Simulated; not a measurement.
# IrCs2F6, a composed functional: a self-consistent calculation at fixed positions

Program: an electronic-structure code (development build), plane waves with its own PAW datasets. The cell is a known structure type with other elements put in, at an estimated volume. It was generated, and needn't be a real material.

## Input

Lengths are in Å, energies in eV and positions fractional. Keys for the starting density, mixing and convergence are left out.

```yaml
crystal:
  lattice:
    - [3.01558, 5.223137, 0.0]
    - [-3.01558, 5.223137, 0.0]
    - [0.0, 0.0, 4.841551]
  atoms:
    - { symbol: Ir, position: [0.0, 0.0, 0.5] }
    - { symbol: Cs, position: [0.6667, 0.6666, 0.20338] }
    - { symbol: Cs, position: [0.3333, 0.3334, 0.79662] }
    - { symbol: F, position: [0.15652, 0.15648, 0.2798] }
    - { symbol: F, position: [0.687, 0.15652, 0.2798] }
    - { symbol: F, position: [0.15648, 0.687, 0.2798] }
    - { symbol: F, position: [0.313, 0.84352, 0.7202] }
    - { symbol: F, position: [0.84352, 0.84348, 0.7202] }
    - { symbol: F, position: [0.84348, 0.313, 0.7202] }
kpoints:
  mp_grid: { grid: [4, 4, 4], shift: [0.0, 0.0, 0.5] }
magnetization:
  spin_polarized: false
scf:
  occupations: { method: fermi_dirac, width: 0.0746 }
  lower_state_search: "off"
hamiltonian:
  pseudopotentials: { kind: paw }
  xc: { exchange: { slater: 0.67, b88: 0.33 }, correlation: lda }
total_charge: -1
basis:
  ecutwfc: 420
```

## Result

- Free energy: -27781.2558 eV per cell, -3086.8062 eV per atom (its zero depends on the PAW datasets)
- Energy extrapolated to zero smearing: -27781.2558 eV per cell
- Valence electrons: 78
- k-points at the start of the run: 20
- Spin: not polarised

Electrons near each atom are the smooth valence density's integral over a sphere (radii in Å: Ir 1.40, Cs 1.40, F 0.96). The spheres may overlap, only waves up to 11 Å⁻¹ are summed, and the values aren't ionic charges.

| Atom | Electrons |
|---|---|
| Ir 1 | 16.77 |
| Cs 2 | 6.74 |
| Cs 3 | 6.74 |
| F 4 | 6.75 |
| F 5 | 6.75 |
| F 6 | 6.75 |
| F 7 | 6.75 |
| F 8 | 6.75 |
| F 9 | 6.75 |

Long-wave Fourier components of the smooth valence density, as its integral over the cell times exp(-iG·r), in electrons:

| h k l | d, Å | Re | Im |
|---|---|---|---|
| 0 1 0 | 5.223 | 17.3 | 0.00 |
| 1 0 0 | 5.223 | 17.3 | 0.00 |
| 1 1 0 | 5.223 | 17.3 | 0.00 |
| 0 0 1 | 4.842 | -17.3 | 0.00 |
| 0 1 1 | 3.551 | -16.0 | 0.00 |
| 0 1 -1 | 3.551 | -12.0 | 0.00 |
| 1 0 1 | 3.551 | -16.0 | 0.00 |
| 1 0 -1 | 3.551 | -12.0 | 0.00 |
| 1 1 1 | 3.551 | -12.0 | 0.00 |
| 1 1 -1 | 3.551 | -16.0 | 0.00 |
| 1 2 0 | 3.016 | 5.34 | -0.01 |
| 1 -1 0 | 3.016 | 5.34 | -0.01 |
| 2 1 0 | 3.016 | 5.34 | 0.01 |
| 0 2 0 | 2.612 | -8.48 | 0.00 |

This state isn't known to be the ground state.
